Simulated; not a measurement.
# C3Rh2B2CeBi2CaO8, PBE: a self-consistent calculation at fixed positions

Program: an electronic-structure code (development build), plane waves with its own PAW datasets. The cell is a stack of two films. It was generated, and needn't be a real material.

## Input

Lengths are in Å, energies in eV and positions fractional. Keys for the starting density, mixing and convergence are left out.

```yaml
crystal:
  lattice:
    - [3.827422, 0.054319, -0.016134]
    - [-0.054328, -3.804768, -0.018527]
    - [-0.070072, 0.080451, 16.584293]
  atoms:
    - { symbol: C, position: [0.500586, 0.99075, 0.121469] }
    - { symbol: Rh, position: [0.018957, 0.967574, 0.278149] }
    - { symbol: Rh, position: [0.517267, 0.526707, 0.286962] }
    - { symbol: B, position: [0.543137, 0.982997, 0.030799] }
    - { symbol: B, position: [0.529647, 0.985802, 0.220299] }
    - { symbol: Ce, position: [0.031271, 0.48589, 0.13014] }
    - { symbol: Bi, position: [0.479363, 0.007461, 0.787791] }
    - { symbol: Bi, position: [0.97912, 0.487443, 0.626366] }
    - { symbol: Ca, position: [0.007971, 0.485251, 0.382324] }
    - { symbol: C, position: [0.489635, 0.990854, 0.498266] }
    - { symbol: C, position: [0.021795, 0.50529, 0.915094] }
    - { symbol: O, position: [0.492976, 0.496431, 0.705995] }
    - { symbol: O, position: [0.012318, 0.980104, 0.723519] }
    - { symbol: O, position: [0.490234, 0.710541, 0.464035] }
    - { symbol: O, position: [0.510362, 0.294737, 0.45857] }
    - { symbol: O, position: [0.979825, 0.787748, 0.952125] }
    - { symbol: O, position: [0.984629, 0.21262, 0.947859] }
    - { symbol: O, position: [0.481703, 0.985566, 0.571681] }
    - { symbol: O, position: [0.966186, 0.531919, 0.837029] }
kpoints:
  mp_grid: { grid: [5, 5, 1], shift: [0.0, 0.5, 0.0] }
magnetization:
  spin_polarized: false
scf:
  occupations: { method: fermi_dirac }
  lower_state_search: "off"
hamiltonian:
  pseudopotentials: { kind: paw }
  xc: pbe
basis:
  ecutwfc: 420
```

## Result

- Free energy: -51581.5792 eV per cell, -2714.8200 eV per atom (its zero depends on the PAW datasets)
- Energy extrapolated to zero smearing: -51581.3832 eV per cell
- Valence electrons: 152
- k-points at the start of the run: 13
- Spin: not polarised

Electrons near each atom are the smooth valence density's integral over a sphere (radii in Å: C 1.06, Rh 1.40, B 1.15, Ce 1.40, Bi 1.40, Ca 1.40, O 0.95). The spheres may overlap, only waves up to 11 Å⁻¹ are summed, and the values aren't ionic charges.

| Atom | Electrons |
|---|---|
| C 1 | 4.05 |
| Rh 2 | 16.71 |
| Rh 3 | 16.67 |
| B 4 | 2.70 |
| B 5 | 3.26 |
| Ce 6 | 9.29 |
| Bi 7 | 12.72 |
| Bi 8 | 12.56 |
| Ca 9 | 9.07 |
| C 10 | 6.49 |
| C 11 | 6.20 |
| O 12 | 5.64 |
| O 13 | 5.68 |
| O 14 | 6.19 |
| O 15 | 5.98 |
| O 16 | 5.99 |
| O 17 | 5.99 |
| O 18 | 6.05 |
| O 19 | 5.91 |

Long-wave Fourier components of the smooth valence density, as its integral over the cell times exp(-iG·r), in electrons:

| h k l | d, Å | Re | Im |
|---|---|---|---|
| 0 0 1 | 16.583 | -12.2 | -7.33 |
| 0 0 2 | 8.292 | -25.8 | 9.42 |
| 0 0 3 | 5.528 | 9.45 | 11.1 |
| 0 0 4 | 4.146 | 12.0 | -6.10 |
| 1 0 0 | 3.826 | 6.23 | -0.40 |
| 0 1 0 | 3.804 | -6.89 | 5.02 |
| 1 0 -1 | 3.735 | 18.9 | -0.60 |
| 1 0 1 | 3.721 | 17.4 | 2.24 |
| 0 1 -1 | 3.715 | 4.48 | -5.60 |
| 0 1 1 | 3.699 | 11.2 | 5.23 |
| 1 0 -2 | 3.486 | 0.43 | -0.96 |
| 0 1 -2 | 3.470 | -0.95 | -2.12 |
| 1 0 2 | 3.463 | -1.37 | 4.14 |
| 0 1 2 | 3.444 | -4.64 | -5.58 |

This state isn't known to be the ground state.
